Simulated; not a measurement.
# N6FeH6Ag3, PBE: a self-consistent calculation at fixed positions

Program: an electronic-structure code (development build), plane waves with its own PAW datasets. The cell is a known structure type with other elements put in, at an estimated volume. It was generated, and needn't be a real material.

## Input

Lengths are in Å, energies in eV and positions fractional. Keys for the starting density, mixing and convergence are left out.

```yaml
crystal:
  lattice:
    - [6.685299, 0.0, 0.0]
    - [-3.34265, 5.789643, 0.0]
    - [0.0, 0.0, 7.483889]
  atoms:
    - { symbol: "N", position: [0.34271, 0.0, 0.26911] }
    - { symbol: "N", position: [0.0, 0.34271, 0.26911] }
    - { symbol: "N", position: [0.65729, 0.65729, 0.26911] }
    - { symbol: "N", position: [0.0, 0.65729, 0.73089] }
    - { symbol: "N", position: [0.65729, 0.0, 0.73089] }
    - { symbol: "N", position: [0.34271, 0.34271, 0.73089] }
    - { symbol: Fe, position: [0.0, 0.0, 0.0] }
    - { symbol: H, position: [0.22468, 0.0, 0.15765] }
    - { symbol: H, position: [0.0, 0.22468, 0.15765] }
    - { symbol: H, position: [0.77532, 0.77532, 0.15765] }
    - { symbol: H, position: [0.0, 0.77532, 0.84235] }
    - { symbol: H, position: [0.77532, 0.0, 0.84235] }
    - { symbol: H, position: [0.22468, 0.22468, 0.84235] }
    - { symbol: Ag, position: [0.5, 0.0, 0.5] }
    - { symbol: Ag, position: [0.0, 0.5, 0.5] }
    - { symbol: Ag, position: [0.5, 0.5, 0.5] }
kpoints:
  mp_grid: { grid: [3, 3, 3], shift: [0.0, 0.0, 0.0] }
magnetization:
  spin_polarized: false
scf:
  occupations: { method: cold, width: 0.0544 }
  lower_state_search: "off"
hamiltonian:
  pseudopotentials: { kind: paw }
  xc: pbe
basis:
  ecutwfc: 420
```

## Result

- Free energy: -29622.9115 eV per cell, -1851.4320 eV per atom (its zero depends on the PAW datasets)
- Energy extrapolated to zero smearing: -29622.9154 eV per cell
- Valence electrons: 109
- k-points at the start of the run: 7
- Spin: not polarised

Electrons near each atom are the smooth valence density's integral over a sphere (radii in Å: N 1.02, Fe 1.40, H 0.66, Ag 1.40). The spheres may overlap, only waves up to 11 Å⁻¹ are summed, and the values aren't ionic charges.

| Atom | Electrons |
|---|---|
| N 1 | 4.57 |
| N 2 | 4.57 |
| N 3 | 4.57 |
| N 4 | 4.57 |
| N 5 | 4.57 |
| N 6 | 4.57 |
| Fe 7 | 15.18 |
| H 8 | 0.78 |
| H 9 | 0.78 |
| H 10 | 0.78 |
| H 11 | 0.78 |
| H 12 | 0.78 |
| H 13 | 0.78 |
| Ag 14 | 18.03 |
| Ag 15 | 18.03 |
| Ag 16 | 18.03 |

Long-wave Fourier components of the smooth valence density, as its integral over the cell times exp(-iG·r), in electrons:

| h k l | d, Å | Re | Im |
|---|---|---|---|
| 0 0 1 | 7.484 | -38.2 | 0.00 |
| 0 1 0 | 5.790 | -1.22 | 0.00 |
| 1 0 0 | 5.790 | -1.22 | 0.00 |
| 1 -1 0 | 5.790 | -1.22 | 0.00 |
| 0 1 1 | 4.579 | 30.1 | 0.00 |
| 0 1 -1 | 4.579 | 30.1 | 0.00 |
| 1 0 1 | 4.579 | 30.1 | 0.00 |
| 1 0 -1 | 4.579 | 30.1 | 0.00 |
| 1 -1 1 | 4.579 | 30.1 | 0.00 |
| 1 -1 -1 | 4.579 | 30.1 | 0.00 |
| 0 0 2 | 3.742 | 31.3 | 0.00 |
| 1 1 0 | 3.343 | -12.8 | 0.00 |
| 1 -2 0 | 3.343 | -12.8 | 0.00 |
| 2 -1 0 | 3.343 | -12.8 | 0.00 |

This state isn't known to be the ground state.
